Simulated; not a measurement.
# Ru2F6, r2SCAN: a self-consistent calculation at fixed positions

Program: an electronic-structure code (development build), plane waves with its own PAW datasets. The cell is strained, with displaced atoms. It was generated, and needn't be a real material.

## Input

Lengths are in Å, energies in eV and positions fractional. Keys for the starting density, mixing and convergence are left out.

```yaml
crystal:
  lattice:
    - [-0.014429, -2.756941, 4.019012]
    - [2.227998, -1.583307, -4.01955]
    - [3.08427, 1.616033, 4.022827]
  atoms:
    - { symbol: Ru, position: [0.014837, 0.998351, 0.988087] }
    - { symbol: Ru, position: [0.487892, 0.473229, 0.511871] }
    - { symbol: F, position: [0.427389, 0.919778, 0.738985] }
    - { symbol: F, position: [0.11832, 0.293046, 0.736721] }
    - { symbol: F, position: [0.766099, 0.587432, 0.730891] }
    - { symbol: F, position: [0.615476, 0.100657, 0.226337] }
    - { symbol: F, position: [0.876657, 0.733612, 0.258534] }
    - { symbol: F, position: [0.260784, 0.447806, 0.266376] }
kpoints:
  mp_grid: { grid: [5, 5, 4], shift: [0.0, 0.5, 0.0] }
magnetization:
  spin_polarized: false
scf:
  occupations: { method: fermi_dirac }
  lower_state_search: "off"
hamiltonian:
  pseudopotentials: { kind: paw }
  xc: r2scan
basis:
  ecutwfc: 500
```

## Result

- Free energy: -16635.5770 eV per cell, -2079.4471 eV per atom (its zero depends on the PAW datasets)
- Energy extrapolated to zero smearing: -16635.4448 eV per cell
- Valence electrons: 74
- k-points at the start of the run: 51
- Spin: not polarised

Electrons near each atom are the smooth valence density's integral over a sphere (radii in Å: Ru 1.40, F 0.96). The spheres may overlap, only waves up to 11 Å⁻¹ are summed, and the values aren't ionic charges.

| Atom | Electrons |
|---|---|
| Ru 1 | 15.27 |
| Ru 2 | 16.23 |
| F 3 | 6.76 |
| F 4 | 6.90 |
| F 5 | 6.81 |
| F 6 | 6.80 |
| F 7 | 6.77 |
| F 8 | 6.73 |

Long-wave Fourier components of the smooth valence density, as its integral over the cell times exp(-iG·r), in electrons:

| h k l | d, Å | Re | Im |
|---|---|---|---|
| 0 0 1 | 4.529 | -1.72 | 1.78 |
| 1 0 0 | 4.046 | -1.01 | -0.46 |
| 1 -1 1 | 4.020 | -0.08 | 0.67 |
| 0 1 0 | 4.015 | -2.75 | -1.01 |
| 0 1 -1 | 3.591 | 22.7 | 1.08 |
| 1 -1 0 | 3.587 | 20.9 | -0.55 |
| 1 0 1 | 3.569 | 23.5 | 0.73 |
| 1 0 -1 | 2.661 | 13.6 | 0.39 |
| 1 -1 2 | 2.639 | 16.3 | -0.94 |
| 0 1 1 | 2.635 | 18.4 | 0.93 |
| 2 -1 1 | 2.437 | 2.63 | -1.27 |
| 1 1 0 | 2.436 | -0.37 | 3.33 |
| 1 -2 1 | 2.430 | 1.50 | -4.71 |
| 0 1 -2 | 2.291 | 3.33 | -2.52 |

This state isn't known to be the ground state.
